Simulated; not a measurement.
# As4Te6, LDA: a self-consistent calculation at fixed positions

Program: an electronic-structure code (development build), plane waves with its own PAW datasets. The cell matches entry 9017368 of the Crystallography Open Database, at 1.020 times its volume per atom.

## Input

Lengths are in Å, energies in eV and positions fractional. Keys for the starting density, mixing and convergence are left out.

```yaml
crystal:
  lattice:
    - [0.0, 4.047238, 0.0]
    - [7.22747, -2.023619, 0.0]
    - [0.887163, 0.0, -9.926753]
  atoms:
    - { symbol: As, position: [0.2026, 0.4052, 0.8592] }
    - { symbol: As, position: [0.7974, 0.5948, 0.1408] }
    - { symbol: As, position: [0.6133, 0.2266, 0.5594] }
    - { symbol: As, position: [0.3867, 0.7734, 0.4406] }
    - { symbol: Te, position: [0.0289, 0.0578, 0.7132] }
    - { symbol: Te, position: [0.9711, 0.9422, 0.2868] }
    - { symbol: Te, position: [0.7777, 0.5554, 0.661] }
    - { symbol: Te, position: [0.2223, 0.4446, 0.339] }
    - { symbol: Te, position: [0.3744, 0.7488, 0.9645] }
    - { symbol: Te, position: [0.6256, 0.2512, 0.0355] }
kpoints:
  mp_grid: { grid: [5, 3, 2], shift: [0.0, 0.5, 0.5] }
magnetization:
  spin_polarized: false
scf:
  occupations: { method: fermi_dirac }
  lower_state_search: "off"
hamiltonian:
  pseudopotentials: { kind: paw }
  xc: lda
basis:
  ecutwfc: 420
```

## Result

- Free energy: -60057.8238 eV per cell, -6005.7824 eV per atom (its zero depends on the PAW datasets)
- Energy extrapolated to zero smearing: -60057.8159 eV per cell
- Valence electrons: 156
- k-points at the start of the run: 15
- Spin: not polarised

Electrons near each atom are the smooth valence density's integral over a sphere (radii in Å: As 1.40, Te 1.40). The spheres may overlap, only waves up to 11 Å⁻¹ are summed, and the values aren't ionic charges.

| Atom | Electrons |
|---|---|
| As 1 | 13.80 |
| As 2 | 13.80 |
| As 3 | 13.81 |
| As 4 | 13.81 |
| Te 5 | 14.02 |
| Te 6 | 14.02 |
| Te 7 | 14.05 |
| Te 8 | 14.05 |
| Te 9 | 14.03 |
| Te 10 | 14.03 |

Long-wave Fourier components of the smooth valence density, as its integral over the cell times exp(-iG·r), in electrons:

| h k l | d, Å | Re | Im |
|---|---|---|---|
| 0 0 1 | 9.927 | -2.02 | 0.00 |
| 0 1 0 | 7.199 | -19.1 | 0.00 |
| 0 1 1 | 6.091 | 6.66 | 0.00 |
| 0 1 -1 | 5.596 | -26.1 | 0.00 |
| 0 0 2 | 4.963 | 2.57 | 0.00 |
| 0 1 2 | 4.268 | -13.4 | 0.00 |
| 0 1 -2 | 3.926 | 5.66 | 0.00 |
| 1 0 0 | 3.896 | -0.40 | 0.00 |
| 1 -1 0 | 3.896 | -0.40 | 0.00 |
| 1 0 1 | 3.657 | -1.64 | 0.00 |
| 1 -1 -1 | 3.657 | -1.64 | 0.00 |
| 0 2 0 | 3.599 | -1.93 | 0.00 |
| 1 0 -1 | 3.598 | -2.25 | 0.00 |
| 1 -1 1 | 3.598 | -2.25 | 0.00 |

This state isn't known to be the ground state.
